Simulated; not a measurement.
# Bi2Ag2K4, PBE: a self-consistent calculation at fixed positions

Program: an electronic-structure code (development build), plane waves with its own PAW datasets. The cell is strained, with displaced atoms. It was generated, and needn't be a real material.

## Input

Lengths are in Å, energies in eV and positions fractional. Keys for the starting density, mixing and convergence are left out.

```yaml
crystal:
  lattice:
    - [5.386788, 4.483664, 0.024309]
    - [5.297729, -4.371438, 0.09681]
    - [-0.072602, 0.054765, -6.268887]
  atoms:
    - { symbol: Bi, position: [0.228953, 0.771633, 0.766944] }
    - { symbol: Bi, position: [0.766394, 0.225171, 0.259948] }
    - { symbol: Ag, position: [0.47678, 0.5041, 0.001034] }
    - { symbol: Ag, position: [0.501777, 0.514825, 0.480071] }
    - { symbol: K, position: [0.69632, 0.945856, 0.722096] }
    - { symbol: K, position: [0.333406, 0.05627, 0.229041] }
    - { symbol: K, position: [0.982453, 0.68205, 0.274467] }
    - { symbol: K, position: [0.030223, 0.322573, 0.768334] }
kpoints:
  mp_grid: { grid: [3, 3, 3], shift: [0.5, 0.0, 0.5] }
magnetization:
  spin_polarized: false
scf:
  occupations: { method: fermi_dirac, width: 0.0181 }
  lower_state_search: "off"
hamiltonian:
  pseudopotentials: { kind: paw }
  xc: pbe
basis:
  ecutwfc: 420
```

## Result

- Free energy: -46127.8989 eV per cell, -5765.9874 eV per atom (its zero depends on the PAW datasets)
- Energy extrapolated to zero smearing: -46127.8989 eV per cell
- Valence electrons: 104
- k-points at the start of the run: 14
- Spin: not polarised

Electrons near each atom are the smooth valence density's integral over a sphere (radii in Å: Bi 1.40, Ag 1.40, K 1.40). The spheres may overlap, only waves up to 11 Å⁻¹ are summed, and the values aren't ionic charges.

| Atom | Electrons |
|---|---|
| Bi 1 | 12.93 |
| Bi 2 | 12.91 |
| Ag 3 | 17.98 |
| Ag 4 | 17.97 |
| K 5 | 7.83 |
| K 6 | 7.83 |
| K 7 | 7.83 |
| K 8 | 7.83 |

Long-wave Fourier components of the smooth valence density, as the integral over the cell of the density times exp(-iG·r), in electrons:

| h k l | d, Å | Re | Im |
|---|---|---|---|
| 1 0 0 | 6.887 | -22.8 | -2.30 |
| 0 1 0 | 6.747 | -23.0 | 2.09 |
| 0 0 1 | 6.267 | 0.09 | -2.32 |
| 1 1 0 | 5.340 | 39.3 | 2.29 |
| 0 1 -1 | 4.657 | 14.4 | -3.14 |
| 1 0 -1 | 4.638 | -12.6 | -10.0 |
| 1 0 1 | 4.632 | 12.2 | -3.00 |
| 0 1 1 | 4.529 | -14.7 | 0.15 |
| 1 -1 0 | 4.426 | 4.55 | 4.05 |
| 1 1 -1 | 4.112 | -1.26 | 2.19 |
| 1 1 1 | 4.019 | 2.53 | -1.11 |
| 1 -1 1 | 3.645 | -17.9 | 0.06 |
| 1 -1 -1 | 3.586 | 16.8 | 1.11 |
| 2 0 0 | 3.443 | 13.0 | 3.66 |

This state isn't known to be the ground state.
